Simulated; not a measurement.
# Nb2O4Na2, PBEsol: a self-consistent calculation at fixed positions

Program: an electronic-structure code (development build), plane waves with its own PAW datasets. The cell matches entry 1542166 of the Crystallography Open Database, at 1.048 times its volume per atom.

## Input

Lengths are in Å, energies in eV and positions fractional. Keys for the starting density, mixing and convergence are left out.

```yaml
crystal:
  lattice:
    - [3.00109158, 0.0, 0.0]
    - [-1.50054579, 2.59902655, 0.0]
    - [0.0, 0.0, 11.82866788]
  atoms:
    - { symbol: Nb, position: [0.6667, 0.3333, 0.25], spin: 1, spin_axis: [0.82688, -0.55207, 0.10721] }
    - { symbol: Nb, position: [0.3334, 0.6667, 0.75], spin: 1, spin_axis: [-0.53547, -0.64328, -0.54723] }
    - { symbol: O, position: [0.3333, 0.6667, 0.1418] }
    - { symbol: O, position: [0.6666, 0.3333, 0.6418] }
    - { symbol: O, position: [0.3333, 0.6667, 0.3582] }
    - { symbol: O, position: [0.6667, 0.3334, 0.8582] }
    - { symbol: Na, position: [0.0, 0.0, 0.0] }
    - { symbol: Na, position: [0.0, 0.0, 0.5] }
kpoints:
  mp_grid: { grid: [7, 7, 2], shift: [0.0, 0.0, 0.0] }
magnetization:
  noncollinear: true
  spin_orbit: false
scf:
  occupations: { method: methfessel_paxton, width: 0.0122 }
hamiltonian:
  pseudopotentials: { kind: paw }
  xc: pbesol
basis:
  ecutwfc: 420
```

## Result

- Free energy: -14194.1768 eV per cell, -1774.2721 eV per atom (its zero depends on the PAW datasets)
- Energy extrapolated to zero smearing: -14194.1768 eV per cell
- Valence electrons: 68
- k-points at the start of the run: 50
- Spin: spinor wavefunctions, with every site's spin moment under 0.01 μB

Electrons near each atom are the smooth valence density's integral over a sphere (radii in Å: Nb 1.40, O 0.95, Na 1.40). The spheres may overlap, only waves up to 11 Å⁻¹ are summed, and the values aren't ionic charges.

| Atom | Electrons |
|---|---|
| Nb 1 | 11.69 |
| Nb 2 | 11.69 |
| O 3 | 5.70 |
| O 4 | 5.70 |
| O 5 | 5.70 |
| O 6 | 5.70 |
| Na 7 | 8.46 |
| Na 8 | 8.46 |

Long-wave Fourier components of the smooth valence density, as its integral over the cell times exp(-iG·r), in electrons:

| h k l | d, Å | Re | Im |
|---|---|---|---|
| 0 0 2 | 5.914 | -9.96 | 0.00 |
| 0 0 4 | 2.957 | 10.4 | 0.00 |
| 0 1 0 | 2.599 | -1.06 | 0.00 |
| 1 0 0 | 2.599 | -1.06 | 0.00 |
| 1 -1 0 | 2.599 | -1.06 | 0.00 |
| 0 1 1 | 2.538 | 1.09 | 0.00 |
| 0 1 -1 | 2.538 | -1.10 | 0.00 |
| 1 0 1 | 2.538 | -1.10 | 0.00 |
| 1 0 -1 | 2.538 | 1.10 | 0.01 |
| 1 -1 1 | 2.538 | 1.10 | 0.01 |
| 1 -1 -1 | 2.538 | -1.10 | -0.01 |
| 0 1 2 | 2.379 | 18.3 | 0.00 |
| 0 1 -2 | 2.379 | 18.3 | 0.00 |
| 1 0 2 | 2.379 | 18.3 | 0.00 |

This state isn't known to be the ground state.
